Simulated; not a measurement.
# NiBe17O18, r2SCAN: a self-consistent calculation at fixed positions

Program: an electronic-structure code (development build), plane waves with its own PAW datasets. The cell is a crystal's, with a point defect. It was generated, and needn't be a real material.

## Input

Lengths are in Å, energies in eV and positions fractional. Keys for the starting density, mixing and convergence are left out.

```yaml
crystal:
  lattice:
    - [8.19904637, 0.0, 0.0]
    - [-4.09952318, 7.10058244, 0.0]
    - [0.0, 0.0, 4.41381996]
  atoms:
    - { symbol: Ni, position: [0.111111111, 0.888888889, 0.0], spin: 2.0 }
    - { symbol: Be, position: [0.111111111, 0.222222222, 0.0] }
    - { symbol: Be, position: [0.111111111, 0.555555556, 0.0] }
    - { symbol: Be, position: [0.444444444, 0.888888889, 0.0] }
    - { symbol: Be, position: [0.444444444, 0.222222222, 0.0] }
    - { symbol: Be, position: [0.444444444, 0.555555556, 0.0] }
    - { symbol: Be, position: [0.777777778, 0.888888889, 0.0] }
    - { symbol: Be, position: [0.777777778, 0.222222222, 0.0] }
    - { symbol: Be, position: [0.777777778, 0.555555556, 0.0] }
    - { symbol: Be, position: [0.222222222, 0.777777778, 0.5] }
    - { symbol: Be, position: [0.222222222, 0.111111111, 0.5] }
    - { symbol: Be, position: [0.222222222, 0.444444444, 0.5] }
    - { symbol: Be, position: [0.555555556, 0.777777778, 0.5] }
    - { symbol: Be, position: [0.555555556, 0.111111111, 0.5] }
    - { symbol: Be, position: [0.555555556, 0.444444444, 0.5] }
    - { symbol: Be, position: [0.888888889, 0.777777778, 0.5] }
    - { symbol: Be, position: [0.888888889, 0.111111111, 0.5] }
    - { symbol: Be, position: [0.888888889, 0.444444444, 0.5] }
    - { symbol: O, position: [0.111111111, 0.888888889, 0.379] }
    - { symbol: O, position: [0.111111111, 0.222222222, 0.379] }
    - { symbol: O, position: [0.111111111, 0.555555556, 0.379] }
    - { symbol: O, position: [0.444444444, 0.888888889, 0.379] }
    - { symbol: O, position: [0.444444444, 0.222222222, 0.379] }
    - { symbol: O, position: [0.444444444, 0.555555556, 0.379] }
    - { symbol: O, position: [0.777777778, 0.888888889, 0.379] }
    - { symbol: O, position: [0.777777778, 0.222222222, 0.379] }
    - { symbol: O, position: [0.777777778, 0.555555556, 0.379] }
    - { symbol: O, position: [0.222222222, 0.777777778, 0.879] }
    - { symbol: O, position: [0.222222222, 0.111111111, 0.879] }
    - { symbol: O, position: [0.222222222, 0.444444444, 0.879] }
    - { symbol: O, position: [0.555555556, 0.777777778, 0.879] }
    - { symbol: O, position: [0.555555556, 0.111111111, 0.879] }
    - { symbol: O, position: [0.555555556, 0.444444444, 0.879] }
    - { symbol: O, position: [0.888888889, 0.777777778, 0.879] }
    - { symbol: O, position: [0.888888889, 0.111111111, 0.879] }
    - { symbol: O, position: [0.888888889, 0.444444444, 0.879] }
kpoints:
  mp_grid: { grid: [3, 3, 4], shift: [0.0, 0.0, 0.0] }
magnetization:
  spin_polarized: true
scf:
  occupations: { method: fermi_dirac, width: 0.0171 }
hamiltonian:
  pseudopotentials: { kind: paw }
  xc: r2scan
basis:
  ecutwfc: 500
```

## Result

- Free energy: -17718.1529 eV per cell, -492.1709 eV per atom (its zero depends on the PAW datasets)
- Energy extrapolated to zero smearing: -17718.1529 eV per cell
- Valence electrons: 160
- k-points at the start of the run: 19 (the crystal's symmetry wasn't imposed)
- Spin: collinear
- Total spin moment of the cell: about 2.0 μB

Electrons near each atom are the smooth valence density's integral over a sphere (radii in Å: Ni 1.38, Be 1.31, O 0.95). The spheres may overlap, only waves up to 11 Å⁻¹ are summed, and the values aren't ionic charges. The spin moments are the program's own, from other spheres that don't overlap.

| Atom | Electrons | Spin moment, μB |
|---|---|---|
| Ni 1 | 20.84 | 1.40 |
| Be 2 | 4.17 | 0.00 |
| Be 3 | 4.17 | 0.00 |
| Be 4 | 4.17 | 0.00 |
| Be 5 | 4.17 | 0.00 |
| Be 6 | 4.16 | 0.00 |
| Be 7 | 4.17 | 0.00 |
| Be 8 | 4.16 | 0.00 |
| Be 9 | 4.17 | 0.00 |
| Be 10 | 4.17 | 0.00 |
| Be 11 | 4.18 | 0.00 |
| Be 12 | 4.16 | 0.00 |
| Be 13 | 4.16 | 0.00 |
| Be 14 | 4.16 | 0.00 |
| Be 15 | 4.16 | 0.00 |
| Be 16 | 4.17 | 0.00 |
| Be 17 | 4.16 | 0.00 |
| Be 18 | 4.16 | 0.00 |
| O 19 | 6.05 | 0.07 |
| O 20 | 5.95 | 0.00 |
| O 21 | 5.95 | 0.00 |
| O 22 | 5.95 | 0.00 |
| O 23 | 5.95 | 0.00 |
| O 24 | 5.95 | 0.00 |
| O 25 | 5.95 | 0.00 |
| O 26 | 5.95 | 0.00 |
| O 27 | 5.95 | 0.00 |
| O 28 | 6.06 | 0.07 |
| O 29 | 6.06 | 0.05 |
| O 30 | 5.95 | 0.00 |
| O 31 | 5.94 | 0.01 |
| O 32 | 5.95 | 0.00 |
| O 33 | 5.95 | 0.00 |
| O 34 | 6.06 | 0.07 |
| O 35 | 5.95 | 0.00 |
| O 36 | 5.95 | 0.00 |

Long-wave Fourier components of the smooth valence density, as its integral over the cell times exp(-iG·r), in electrons:

| h k l | d, Å | Re | Im |
|---|---|---|---|
| 1 0 0 | 7.101 | 11.8 | -9.87 |
| 1 -1 0 | 7.101 | 2.67 | -15.1 |
| 0 1 0 | 7.101 | 11.7 | 9.87 |
| 0 0 1 | 4.414 | 14.5 | 0.01 |
| 2 -1 0 | 4.099 | -7.11 | -12.3 |
| 1 1 0 | 4.099 | 14.2 | 0.04 |
| 1 -2 0 | 4.099 | -7.13 | -12.3 |
| 1 0 1 | 3.749 | 10.7 | -8.97 |
| 1 0 -1 | 3.749 | 10.7 | -8.92 |
| 1 -1 1 | 3.749 | 2.40 | -13.7 |
| 1 -1 -1 | 3.749 | 2.43 | -13.7 |
| 0 1 1 | 3.749 | 10.7 | 8.96 |
| 0 1 -1 | 3.749 | 10.6 | 8.97 |
| 2 0 0 | 3.550 | 2.38 | -13.5 |

This state isn't known to be the ground state.
